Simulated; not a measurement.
# Os2Nb2O8, revPBE: a self-consistent calculation at fixed positions

Program: an electronic-structure code (development build), plane waves with its own PAW datasets. The cell is a known structure type with other elements put in, then strained and with its atoms displaced. It was generated, and needn't be a real material.

## Input

Lengths are in Å, energies in eV and positions fractional. Keys for the starting density, mixing and convergence are left out.

```yaml
crystal:
  lattice:
    - [5.140903, 0.010075, 0.034325]
    - [0.011316, 5.770714, 0.001566]
    - [0.026879, 0.001285, 4.760243]
  atoms:
    - { symbol: Os, position: [0.252839, 0.692008, 0.509349] }
    - { symbol: Os, position: [0.740524, 0.327784, 0.520554] }
    - { symbol: Nb, position: [0.256537, 0.198231, 0.018936] }
    - { symbol: Nb, position: [0.775067, 0.8138, 0.993942] }
    - { symbol: O, position: [0.900791, 0.092506, 0.766774] }
    - { symbol: O, position: [0.601478, 0.090811, 0.222148] }
    - { symbol: O, position: [0.087631, 0.902051, 0.219171] }
    - { symbol: O, position: [0.428195, 0.896333, 0.799969] }
    - { symbol: O, position: [0.425894, 0.378305, 0.736929] }
    - { symbol: O, position: [0.071117, 0.372497, 0.264806] }
    - { symbol: O, position: [0.601822, 0.593943, 0.235266] }
    - { symbol: O, position: [0.91151, 0.630624, 0.723524] }
kpoints:
  mp_grid: { grid: [4, 3, 4], shift: [0.5, 0.0, 0.0] }
magnetization:
  spin_polarized: false
scf:
  occupations: { method: fermi_dirac }
  lower_state_search: "off"
hamiltonian:
  pseudopotentials: { kind: paw }
  xc: revpbe
basis:
  ecutwfc: 420
```

## Result

- Free energy: -36449.3871 eV per cell, -3037.4489 eV per atom (its zero depends on the PAW datasets)
- Energy extrapolated to zero smearing: -36449.2347 eV per cell
- Valence electrons: 106
- k-points at the start of the run: 24
- Spin: not polarised

Electrons near each atom are the smooth valence density's integral over a sphere (radii in Å: Os 1.40, Nb 1.40, O 0.95). The spheres may overlap, only waves up to 11 Å⁻¹ are summed, and the values aren't ionic charges.

| Atom | Electrons |
|---|---|
| Os 1 | 14.71 |
| Os 2 | 15.02 |
| Nb 3 | 11.92 |
| Nb 4 | 12.22 |
| O 5 | 5.73 |
| O 6 | 5.69 |
| O 7 | 5.76 |
| O 8 | 5.71 |
| O 9 | 5.80 |
| O 10 | 5.79 |
| O 11 | 5.71 |
| O 12 | 5.83 |

Long-wave Fourier components of the smooth valence density, as its integral over the cell times exp(-iG·r), in electrons:

| h k l | d, Å | Re | Im |
|---|---|---|---|
| 0 1 0 | 5.771 | -1.48 | 0.28 |
| 1 0 0 | 5.141 | 0.18 | 2.41 |
| 0 0 1 | 4.760 | -2.85 | 1.38 |
| 1 1 0 | 3.846 | 5.15 | 1.54 |
| 1 -1 0 | 3.831 | -2.70 | -3.06 |
| 0 1 1 | 3.673 | 16.8 | -0.40 |
| 0 1 -1 | 3.671 | 19.8 | 0.80 |
| 1 0 1 | 3.514 | -2.15 | -1.19 |
| 1 0 -1 | 3.471 | 1.65 | 1.12 |
| 1 1 1 | 3.006 | -30.1 | 2.80 |
| 1 -1 1 | 2.997 | 28.2 | -0.64 |
| 1 1 -1 | 2.978 | -23.5 | -0.62 |
| 1 -1 -1 | 2.972 | 26.0 | 2.45 |
| 0 2 0 | 2.885 | -13.3 | 2.83 |

This state isn't known to be the ground state.
